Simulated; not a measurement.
# TmSi2Ni2, r2SCAN: a self-consistent calculation at fixed positions

Program: an electronic-structure code (development build), plane waves with its own PAW datasets. The cell is a known structure type with other elements put in, then strained and with its atoms displaced. It was generated, and needn't be a real material.

## Input

Lengths are in Å, energies in eV and positions fractional. Keys for the starting density, mixing and convergence are left out.

```yaml
crystal:
  lattice:
    - [0.012859, 4.058037, -0.036401]
    - [4.204974, 0.012859, -0.106023]
    - [2.23259, 2.077909, -4.566342]
  atoms:
    - { symbol: Tm, position: [0.962739, 0.971148, 0.993911] }
    - { symbol: Si, position: [0.375261, 0.46427, 0.220577] }
    - { symbol: Si, position: [0.634854, 0.650651, 0.717758] }
    - { symbol: Ni, position: [0.701942, 0.254957, 0.503397] }
    - { symbol: Ni, position: [0.243996, 0.733633, 0.496634] }
kpoints:
  mp_grid: { grid: [5, 5, 4], shift: [0.5, 0.5, 0.5] }
magnetization:
  spin_polarized: false
scf:
  occupations: { method: fermi_dirac, width: 0.0767 }
  lower_state_search: standard
hamiltonian:
  pseudopotentials: { kind: paw }
  xc: r2scan
basis:
  ecutwfc: 500
```

## Result

- Free energy: -25893.5234 eV per cell, -5178.7047 eV per atom (its zero depends on the PAW datasets)
- Energy extrapolated to zero smearing: -25893.4070 eV per cell
- Valence electrons: 67
- k-points at the start of the run: 50
- Spin: not polarised

Electrons near each atom are the smooth valence density's integral over a sphere (radii in Å: Tm 1.40, Si 1.40, Ni 1.38). The spheres may overlap, only waves up to 11 Å⁻¹ are summed, and the values aren't ionic charges.

| Atom | Electrons |
|---|---|
| Tm 1 | 20.91 |
| Si 2 | 3.75 |
| Si 3 | 3.85 |
| Ni 4 | 17.92 |
| Ni 5 | 18.04 |

Long-wave Fourier components of the smooth valence density, as the integral over the cell of the density times exp(-iG·r), in electrons:

| h k l | d, Å | Re | Im |
|---|---|---|---|
| 0 0 1 | 4.490 | -12.6 | 0.72 |
| 0 1 1 | 3.884 | 18.1 | 4.38 |
| 0 1 0 | 3.730 | 12.5 | 4.22 |
| 1 0 1 | 3.723 | 17.7 | 4.89 |
| 1 0 0 | 3.673 | 10.7 | 3.49 |
| 1 1 1 | 2.926 | -10.6 | 0.84 |
| 1 -1 0 | 2.910 | -8.90 | -2.06 |
| 1 1 2 | 2.509 | 36.4 | 11.7 |
| 0 1 2 | 2.501 | 11.7 | 3.47 |
| 1 -1 -1 | 2.469 | 37.3 | 3.33 |
| 1 0 2 | 2.430 | 11.5 | 4.03 |
| 1 -1 1 | 2.417 | 37.3 | 4.51 |
| 1 1 0 | 2.398 | 36.0 | 10.3 |
| 1 0 -1 | 2.388 | 17.4 | 3.11 |

This state isn't known to be the ground state. Spin polarisation was switched off, and a magnetic state may lie much lower.
